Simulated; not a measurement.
# GdN, PBE +U with spin-orbit coupling: a self-consistent calculation at fixed positions

Program: an electronic-structure code (development build), plane waves with its own PAW datasets. The cell is a known structure type with other elements put in, then strained and with its atoms displaced. It was generated, and needn't be a real material.

## Input

Lengths are in Å, energies in eV and positions fractional. Keys for the starting density, mixing and convergence are left out.

```yaml
crystal:
  lattice:
    - [0.102106, 2.784957, 2.667291]
    - [2.863614, 0.10697, 2.662427]
    - [2.83479, 2.751269, 0.135794]
  atoms:
    - { symbol: Gd, position: [0.016948, 0.997437, 0.997112], spin: 7, spin_axis: [-0.79369, -0.58561, -0.16468] }
    - { symbol: "N", position: [0.251015, 0.225823, 0.256266] }
kpoints:
  mp_grid: { grid: [6, 6, 6], shift: [0.0, 0.5, 0.0] }
magnetization:
  noncollinear: true
  spin_orbit: true
scf:
  occupations: { method: gaussian, width: 0.0257 }
hamiltonian:
  pseudopotentials: { kind: paw_fr }
  xc: pbe
  hubbard:
    projectors: all-electron-ortho-atomic
    sites: [{ species: Gd, l: f, u_eff: 4.14 }]
basis:
  ecutwfc: 420
```

## Result

- Free energy: -9728.8352 eV per cell, -4864.4176 eV per atom (its zero depends on the PAW datasets)
- Energy extrapolated to zero smearing: -9728.8352 eV per cell
- Valence electrons: 23
- k-points at the start of the run: 216
- Spin: spinor wavefunctions
- Total spin moment of the cell: about (-5.5, -4.1, -1.1) μB

Electrons near each atom are the smooth valence density's integral over a sphere (radii in Å: Gd 1.40, N 1.02). The spheres may overlap, only waves up to 11 Å⁻¹ are summed, and the values aren't ionic charges. The spin moments are the program's own, under a smooth weight round each atom that overlaps its neighbours', so an atom can show some of a neighbour's spin and they needn't add up to the total.

| Atom | Electrons | Spin moment (x, y, z), μB |
|---|---|---|
| Gd 1 | 15.85 | -5.29, -3.90, -1.10 |
| N 2 | 4.82 | -0.07, -0.05, -0.01 |

Eigenvalues of the Hubbard occupation matrices (spin and orbital together):

- Gd 1 4f: 0.00 0.01 0.01 0.01 0.01 0.01 0.01 0.99 1.00 1.00 1.00 1.00 1.00 1.00

Long-wave Fourier components of the smooth valence density, as its integral over the cell times exp(-iG·r), in electrons:

| h k l | d, Å | Re | Im |
|---|---|---|---|
| 1 1 1 | 3.251 | 10.7 | 3.04 |
| 1 0 0 | 3.095 | 10.6 | -4.85 |
| 0 1 0 | 3.082 | 11.2 | -3.49 |
| 0 0 1 | 3.035 | 10.4 | -3.46 |
| 0 1 1 | 2.795 | 6.54 | -0.04 |
| 1 0 1 | 2.711 | 6.33 | -0.70 |
| 1 1 0 | 2.592 | 6.12 | -1.26 |
| 1 1 2 | 1.970 | 8.29 | -0.26 |
| 1 2 1 | 1.947 | 8.08 | 0.11 |
| 2 1 1 | 1.924 | 7.87 | -0.93 |
| 1 -1 0 | 1.923 | 7.90 | -1.04 |
| 1 0 -1 | 1.857 | 7.41 | -0.64 |
| 0 1 -1 | 1.827 | 7.20 | 0.32 |
| 1 2 2 | 1.713 | 5.21 | -1.56 |

This state isn't known to be the ground state.
